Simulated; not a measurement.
# F6MgNi, PBE: a self-consistent calculation at fixed positions

Program: an electronic-structure code (development build), plane waves with its own PAW datasets. The cell is a known structure type with other elements put in, then strained and with its atoms displaced. It was generated, and needn't be a real material.

## Input

Lengths are in Å, energies in eV and positions fractional. Keys for the starting density, mixing and convergence are left out.

```yaml
crystal:
  lattice:
    - [2.316232, 4.162895, -0.05157]
    - [-2.409097, 4.216511, -0.032757]
    - [0.013981, -2.837063, 4.331949]
  atoms:
    - { symbol: F, position: [0.236908, 0.63438, 0.773717] }
    - { symbol: F, position: [0.891174, 0.259005, 0.785086] }
    - { symbol: F, position: [0.625776, 0.910636, 0.766044] }
    - { symbol: F, position: [0.75274, 0.369192, 0.239495] }
    - { symbol: F, position: [0.108121, 0.727349, 0.220344] }
    - { symbol: F, position: [0.376494, 0.087791, 0.239683] }
    - { symbol: Mg, position: [0.508108, 0.494954, 0.514628] }
    - { symbol: Ni, position: [0.005556, 0.98442, 0.004139] }
kpoints:
  mp_grid: { grid: [5, 5, 4], shift: [0.0, 0.0, 0.5] }
magnetization:
  spin_polarized: false
scf:
  occupations: { method: fermi_dirac }
  lower_state_search: "off"
hamiltonian:
  pseudopotentials: { kind: paw }
  xc: pbe
basis:
  ecutwfc: 420
```

## Result

- Free energy: -12614.2255 eV per cell, -1576.7782 eV per atom (its zero depends on the PAW datasets)
- Energy extrapolated to zero smearing: -12614.2241 eV per cell
- Valence electrons: 70
- k-points at the start of the run: 50
- Spin: not polarised

Electrons near each atom are the smooth valence density's integral over a sphere (radii in Å: F 0.96, Mg 1.40, Ni 1.38). The spheres may overlap, only waves up to 11 Å⁻¹ are summed, and the values aren't ionic charges.

| Atom | Electrons |
|---|---|
| F 1 | 6.77 |
| F 2 | 6.71 |
| F 3 | 6.74 |
| F 4 | 6.71 |
| F 5 | 6.71 |
| F 6 | 6.73 |
| Mg 7 | 10.07 |
| Ni 8 | 19.87 |

Long-wave Fourier components of the smooth valence density, as its integral over the cell times exp(-iG·r), in electrons:

| h k l | d, Å | Re | Im |
|---|---|---|---|
| 0 0 1 | 4.303 | 12.0 | 0.21 |
| 1 1 -1 | 4.008 | 9.52 | 0.83 |
| 0 1 0 | 3.952 | 7.75 | 1.25 |
| 1 0 0 | 3.868 | 8.25 | 0.02 |
| 0 1 -1 | 3.498 | 24.5 | 2.36 |
| 1 1 0 | 3.481 | 24.7 | 1.21 |
| 1 0 -1 | 3.473 | 26.5 | -0.44 |
| 1 1 -2 | 2.582 | 14.9 | 1.62 |
| 0 1 1 | 2.545 | 15.6 | 1.20 |
| 1 0 1 | 2.509 | 16.3 | -1.51 |
| 1 2 -1 | 2.428 | 7.69 | 2.14 |
| 2 1 -1 | 2.380 | 4.17 | 0.11 |
| 1 -1 0 | 2.362 | 2.06 | -2.10 |
| 1 0 -2 | 2.198 | 5.81 | -0.82 |

This state isn't known to be the ground state.
